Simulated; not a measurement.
# Rb2PtBr6, BLYP: a self-consistent calculation at fixed positions

Program: an electronic-structure code (development build), plane waves with its own PAW datasets. The cell is a known structure type with other elements put in, at an estimated volume. It was generated, and needn't be a real material.

## Input

Lengths are in Å, energies in eV and positions fractional. Keys for the starting density, mixing and convergence are left out.

```yaml
crystal:
  lattice:
    - [0.0, 5.179854, 5.179854]
    - [5.179854, 0.0, 5.179854]
    - [5.179854, 5.179854, 0.0]
  atoms:
    - { symbol: Rb, position: [0.25, 0.25, 0.25] }
    - { symbol: Rb, position: [0.75, 0.75, 0.75] }
    - { symbol: Pt, position: [0.0, 0.0, 0.0] }
    - { symbol: Br, position: [0.76, 0.24, 0.24] }
    - { symbol: Br, position: [0.24, 0.76, 0.24] }
    - { symbol: Br, position: [0.24, 0.76, 0.76] }
    - { symbol: Br, position: [0.76, 0.24, 0.76] }
    - { symbol: Br, position: [0.24, 0.24, 0.76] }
    - { symbol: Br, position: [0.76, 0.76, 0.24] }
kpoints:
  mp_grid: { grid: [3, 3, 3], shift: [0.0, 0.0, 0.0] }
magnetization:
  spin_polarized: false
scf:
  occupations: { method: fermi_dirac, width: 0.0288 }
  lower_state_search: "off"
hamiltonian:
  pseudopotentials: { kind: paw }
  xc: blyp
basis:
  ecutwfc: 420
```

## Result

- Free energy: -35886.1494 eV per cell, -3987.3499 eV per atom (its zero depends on the PAW datasets)
- Energy extrapolated to zero smearing: -35886.1494 eV per cell
- Valence electrons: 78
- k-points at the start of the run: 4
- Spin: not polarised

Electrons near each atom are the smooth valence density's integral over a sphere (radii in Å: Rb 1.40, Pt 1.40, Br 1.40). The spheres may overlap, only waves up to 11 Å⁻¹ are summed, and the values aren't ionic charges.

| Atom | Electrons |
|---|---|
| Rb 1 | 7.44 |
| Rb 2 | 7.44 |
| Pt 3 | 17.02 |
| Br 4 | 6.10 |
| Br 5 | 6.10 |
| Br 6 | 6.10 |
| Br 7 | 6.10 |
| Br 8 | 6.10 |
| Br 9 | 6.10 |

Long-wave Fourier components of the smooth valence density, as its integral over the cell times exp(-iG·r), in electrons:

| h k l | d, Å | Re | Im |
|---|---|---|---|
| 0 0 1 | 5.981 | 17.7 | 0.00 |
| 0 1 0 | 5.981 | 17.7 | 0.00 |
| 1 0 0 | 5.981 | 17.7 | 0.00 |
| 1 1 1 | 5.981 | 17.7 | 0.00 |
| 0 1 1 | 5.180 | 12.1 | 0.00 |
| 1 0 1 | 5.180 | 12.1 | 0.00 |
| 1 1 0 | 5.180 | 12.1 | 0.00 |
| 0 1 -1 | 3.663 | 15.0 | 0.00 |
| 1 0 -1 | 3.663 | 15.0 | 0.00 |
| 1 1 2 | 3.663 | 15.0 | 0.00 |
| 1 2 1 | 3.663 | 15.0 | 0.00 |
| 1 -1 0 | 3.663 | 15.0 | 0.00 |
| 2 1 1 | 3.663 | 15.0 | 0.00 |
| 0 1 2 | 3.124 | 10.8 | 0.00 |

This state isn't known to be the ground state.
